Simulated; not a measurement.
# Hf2Zr4, a composed functional: a self-consistent calculation at fixed positions

Program: an electronic-structure code (development build), plane waves with its own PAW datasets. The cell is a known structure type with other elements put in, at an estimated volume. It was generated, and needn't be a real material.

## Input

Lengths are in Å, energies in eV and positions fractional. Keys for the starting density, mixing and convergence are left out.

```yaml
crystal:
  lattice:
    - [0.0, 3.894371, 3.894371]
    - [3.894371, 0.0, 3.894371]
    - [3.894371, 3.894371, 0.0]
  atoms:
    - { symbol: Hf, position: [0.0, 0.0, 0.0] }
    - { symbol: Hf, position: [0.25, 0.25, 0.25] }
    - { symbol: Zr, position: [0.625, 0.625, 0.625] }
    - { symbol: Zr, position: [0.125, 0.625, 0.625] }
    - { symbol: Zr, position: [0.625, 0.625, 0.125] }
    - { symbol: Zr, position: [0.625, 0.125, 0.625] }
kpoints:
  mp_grid: { grid: [4, 4, 4], shift: [0.0, 0.0, 0.0] }
magnetization:
  spin_polarized: false
scf:
  occupations: { method: fermi_dirac }
  lower_state_search: "off"
hamiltonian:
  pseudopotentials: { kind: paw }
  xc: { exchange: b88, correlation: pbe }
basis:
  ecutwfc: 420
```

## Result

- Free energy: -48303.3343 eV per cell, -8050.5557 eV per atom (its zero depends on the PAW datasets)
- Energy extrapolated to zero smearing: -48303.1416 eV per cell
- Valence electrons: 100
- k-points at the start of the run: 8
- Spin: not polarised

Electrons near each atom are the smooth valence density's integral over a sphere (radii in Å: Hf 1.40, Zr 1.40). The spheres may overlap, only waves up to 11 Å⁻¹ are summed, and the values aren't ionic charges.

| Atom | Electrons |
|---|---|
| Hf 1 | 23.97 |
| Hf 2 | 23.97 |
| Zr 3 | 10.62 |
| Zr 4 | 10.62 |
| Zr 5 | 10.62 |
| Zr 6 | 10.62 |

Long-wave Fourier components of the smooth valence density, as its integral over the cell times exp(-iG·r), in electrons:

| h k l | d, Å | Re | Im |
|---|---|---|---|
| 0 1 0 | 4.497 | 9.16 | -9.16 |
| 1 0 0 | 4.497 | 9.16 | -9.16 |
| 0 0 1 | 4.497 | 9.16 | -9.16 |
| 1 1 1 | 4.497 | 9.16 | 9.16 |
| 1 -1 0 | 2.754 | 32.7 | 0.00 |
| 0 1 -1 | 2.754 | 32.7 | 0.00 |
| 1 0 -1 | 2.754 | 32.7 | 0.00 |
| 1 2 1 | 2.754 | 32.7 | 0.00 |
| 2 1 1 | 2.754 | 32.7 | 0.00 |
| 1 1 2 | 2.754 | 32.7 | 0.00 |
| 1 2 0 | 2.348 | 20.3 | 20.3 |
| 1 -1 1 | 2.348 | 20.3 | -20.3 |
| 1 -1 -1 | 2.348 | 20.3 | 20.3 |
| 2 1 0 | 2.348 | 20.3 | 20.3 |

This state isn't known to be the ground state.
